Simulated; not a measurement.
# Sr2Ru2O4, PBE: a self-consistent calculation at fixed positions

Program: an electronic-structure code (development build), plane waves with its own PAW datasets. The cell is a known structure type with other elements put in, then strained and with its atoms displaced. It was generated, and needn't be a real material.

## Input

Lengths are in Å, energies in eV and positions fractional. Keys for the starting density, mixing and convergence are left out.

```yaml
crystal:
  lattice:
    - [3.662471, 0.03027, -0.013318]
    - [1.762081, -8.506563, -0.013678]
    - [0.01456, -0.003359, -3.926263]
  atoms:
    - { symbol: Sr, position: [0.349718, 0.331986, 0.755181] }
    - { symbol: Sr, position: [0.668751, 0.658347, 0.256227] }
    - { symbol: Ru, position: [0.061253, 0.880756, 0.734116] }
    - { symbol: Ru, position: [0.93211, 0.123741, 0.263163] }
    - { symbol: O, position: [0.932966, 0.107651, 0.743227] }
    - { symbol: O, position: [0.048534, 0.880705, 0.241887] }
    - { symbol: O, position: [0.183986, 0.638539, 0.747882] }
    - { symbol: O, position: [0.793868, 0.365765, 0.253874] }
kpoints:
  mp_grid: { grid: [5, 2, 5], shift: [0.0, 0.5, 0.0] }
magnetization:
  spin_polarized: false
scf:
  occupations: { method: fermi_dirac }
  lower_state_search: "off"
hamiltonian:
  pseudopotentials: { kind: paw }
  xc: pbe
basis:
  ecutwfc: 420
```

## Result

- Free energy: -21117.2973 eV per cell, -2639.6622 eV per atom (its zero depends on the PAW datasets)
- Energy extrapolated to zero smearing: -21117.1739 eV per cell
- Valence electrons: 76
- k-points at the start of the run: 25
- Spin: not polarised

Electrons near each atom are the smooth valence density's integral over a sphere (radii in Å: Sr 1.40, Ru 1.40, O 0.95). The spheres may overlap, only waves up to 11 Å⁻¹ are summed, and the values aren't ionic charges.

| Atom | Electrons |
|---|---|
| Sr 1 | 8.10 |
| Sr 2 | 8.10 |
| Ru 3 | 15.56 |
| Ru 4 | 15.48 |
| O 5 | 5.80 |
| O 6 | 5.75 |
| O 7 | 5.62 |
| O 8 | 5.63 |

Long-wave Fourier components of the smooth valence density, as its integral over the cell times exp(-iG·r), in electrons:

| h k l | d, Å | Re | Im |
|---|---|---|---|
| 0 1 0 | 8.521 | 13.5 | -0.15 |
| 0 2 0 | 4.260 | -4.97 | -0.27 |
| 0 0 1 | 3.926 | -2.35 | -0.07 |
| 1 0 0 | 3.592 | 26.3 | 1.53 |
| 1 1 0 | 3.568 | 29.3 | 1.41 |
| 0 1 1 | 3.568 | -8.20 | 0.69 |
| 0 1 -1 | 3.563 | 5.62 | -0.92 |
| 1 -1 0 | 3.101 | 13.0 | -1.20 |
| 1 2 0 | 3.055 | 13.2 | 0.13 |
| 0 2 1 | 2.890 | -9.31 | 0.93 |
| 0 2 -1 | 2.885 | 9.11 | 0.03 |
| 0 3 0 | 2.840 | -0.75 | 0.51 |
| 1 0 1 | 2.659 | 16.8 | -0.30 |
| 1 1 1 | 2.651 | -18.9 | 0.36 |

This state isn't known to be the ground state.
